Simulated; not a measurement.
# Pb2Ga4Se8, PBE: a self-consistent calculation at fixed positions

Program: an electronic-structure code (development build), plane waves with its own PAW datasets. The cell is a slab in vacuum. It was generated, and needn't be a real material.

## Input

Lengths are in Å, energies in eV and positions fractional. Keys for the starting density, mixing and convergence are left out.

```yaml
crystal:
  lattice:
    - [12.274679, 0.0, 0.0]
    - [1.851886, -6.046707, 0.0]
    - [0.0, 0.0, 15.137583]
  atoms:
    - { symbol: Pb, position: [0.906949, 0.354027, 0.244573] }
    - { symbol: Pb, position: [0.314734, 0.064297, 0.101985] }
    - { symbol: Ga, position: [0.121614, 0.685267, 0.287699] }
    - { symbol: Ga, position: [0.074195, 0.700682, 0.032701] }
    - { symbol: Ga, position: [0.605535, 0.445481, 0.087025] }
    - { symbol: Ga, position: [0.590649, 0.937268, 0.235473] }
    - { symbol: Se, position: [0.987302, 0.446599, 0.074645] }
    - { symbol: Se, position: [0.155737, 0.8305, 0.149233] }
    - { symbol: Se, position: [0.684159, 0.595849, 0.192182] }
    - { symbol: Se, position: [0.455481, 0.675929, 0.024346] }
    - { symbol: Se, position: [0.17243, 0.337271, 0.279077] }
    - { symbol: Se, position: [0.569316, 0.127446, 0.117148] }
    - { symbol: Se, position: [0.93338, 0.734562, 0.297177] }
    - { symbol: Se, position: [0.414365, 0.924252, 0.257642] }
kpoints:
  mp_grid: { grid: [2, 3, 1], shift: [0.5, 0.5, 0.0] }
magnetization:
  spin_polarized: false
scf:
  occupations: { method: gaussian, width: 0.1363 }
  lower_state_search: "off"
hamiltonian:
  pseudopotentials: { kind: paw }
  xc: pbe
basis:
  ecutwfc: 420
```

## Result

- Free energy: -82695.2831 eV per cell, -5906.8059 eV per atom (its zero depends on the PAW datasets)
- Energy extrapolated to zero smearing: -82695.2326 eV per cell
- Valence electrons: 208
- k-points at the start of the run: 3
- Spin: not polarised

Electrons near each atom are the smooth valence density's integral over a sphere (radii in Å: Pb 1.40, Ga 1.40, Se 1.40). The spheres may overlap, only waves up to 11 Å⁻¹ are summed, and the values aren't ionic charges.

| Atom | Electrons |
|---|---|
| Pb 1 | 11.91 |
| Pb 2 | 11.92 |
| Ga 3 | 12.46 |
| Ga 4 | 11.99 |
| Ga 5 | 12.46 |
| Ga 6 | 12.57 |
| Se 7 | 14.98 |
| Se 8 | 15.11 |
| Se 9 | 15.29 |
| Se 10 | 15.08 |
| Se 11 | 15.09 |
| Se 12 | 15.29 |
| Se 13 | 15.07 |
| Se 14 | 15.05 |

Long-wave Fourier components of the smooth valence density, as its integral over the cell times exp(-iG·r), in electrons:

| h k l | d, Å | Re | Im |
|---|---|---|---|
| 0 0 1 | 15.138 | 80.8 | -149 |
| 1 0 0 | 11.737 | 2.63 | -15.3 |
| 1 0 1 | 9.275 | -24.4 | -12.3 |
| 1 0 -1 | 9.275 | -10.4 | 1.69 |
| 0 0 2 | 7.569 | -47.0 | -65.4 |
| 1 0 2 | 6.361 | -8.31 | 19.4 |
| 1 0 -2 | 6.361 | -17.0 | -28.1 |
| 1 1 0 | 6.160 | -29.7 | -13.5 |
| 0 1 0 | 6.047 | -16.0 | 35.7 |
| 2 0 0 | 5.868 | 40.6 | -36.6 |
| 1 1 1 | 5.705 | -0.40 | 19.9 |
| 1 1 -1 | 5.705 | 18.8 | -47.9 |
| 0 1 1 | 5.615 | 9.29 | 13.1 |
| 0 1 -1 | 5.615 | -34.1 | 7.58 |

This state isn't known to be the ground state.
